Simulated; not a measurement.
# GeFe3, r2SCAN +U: a self-consistent calculation at fixed positions

Program: an electronic-structure code (development build), plane waves with its own PAW datasets. The cell is a known structure type with other elements put in, at an estimated volume. It was generated, and needn't be a real material.

## Input

Lengths are in Å, energies in eV and positions fractional. Keys for the starting density, mixing and convergence are left out.

```yaml
crystal:
  lattice:
    - [3.698702, 0.0, 0.0]
    - [0.0, 3.698702, 0.0]
    - [0.0, 0.0, 3.698702]
  atoms:
    - { symbol: Ge, position: [0.0, 0.0, 0.0] }
    - { symbol: Fe, position: [0.0, 0.5, 0.5] }
    - { symbol: Fe, position: [0.5, 0.0, 0.5] }
    - { symbol: Fe, position: [0.5, 0.5, 0.0] }
kpoints:
  mp_grid: { grid: [5, 5, 5], shift: [0.0, 0.0, 0.0] }
magnetization:
  spin_polarized: false
scf:
  occupations: { method: fermi_dirac }
  lower_state_search: "off"
hamiltonian:
  pseudopotentials: { kind: paw }
  xc: r2scan
  hubbard:
    projectors: all-electron-ortho-atomic
    sites: [{ species: Fe, l: d, u_eff: 5.68 }]
basis:
  ecutwfc: 500
```

## Result

- Free energy: -17739.4796 eV per cell, -4434.8699 eV per atom (its zero depends on the PAW datasets)
- Energy extrapolated to zero smearing: -17739.3173 eV per cell
- Valence electrons: 62
- k-points at the start of the run: 10
- Spin: not polarised

Electrons near each atom are the smooth valence density's integral over a sphere (radii in Å: Ge 1.40, Fe 1.40). The spheres may overlap, only waves up to 11 Å⁻¹ are summed, and the values aren't ionic charges.

| Atom | Electrons |
|---|---|
| Ge 1 | 13.15 |
| Fe 2 | 15.85 |
| Fe 3 | 15.85 |
| Fe 4 | 15.85 |

Eigenvalues of the Hubbard occupation matrices (for one spin):

- Fe 2 3d: 0.68 0.68 0.69 0.72 0.75
- Fe 3 3d: 0.68 0.68 0.69 0.72 0.75
- Fe 4 3d: 0.68 0.68 0.69 0.72 0.75

Long-wave Fourier components of the smooth valence density, as its integral over the cell times exp(-iG·r), in electrons:

| h k l | d, Å | Re | Im |
|---|---|---|---|
| 0 0 1 | 3.699 | -2.06 | 0.00 |
| 0 1 0 | 3.699 | -2.06 | 0.00 |
| 1 0 0 | 3.699 | -2.06 | 0.00 |
| 0 1 1 | 2.615 | -1.68 | 0.00 |
| 0 1 -1 | 2.615 | -1.68 | 0.00 |
| 1 0 1 | 2.615 | -1.68 | 0.00 |
| 1 0 -1 | 2.615 | -1.68 | 0.00 |
| 1 1 0 | 2.615 | -1.68 | 0.00 |
| 1 -1 0 | 2.615 | -1.68 | 0.00 |
| 1 1 1 | 2.135 | 34.5 | 0.00 |
| 1 1 -1 | 2.135 | 34.5 | 0.00 |
| 1 -1 1 | 2.135 | 34.5 | 0.00 |
| 1 -1 -1 | 2.135 | 34.5 | 0.00 |
| 0 0 2 | 1.849 | 30.1 | 0.00 |

A later search on this cell and these settings reached a state 1492 meV per atom lower, so the state above isn't the ground state.
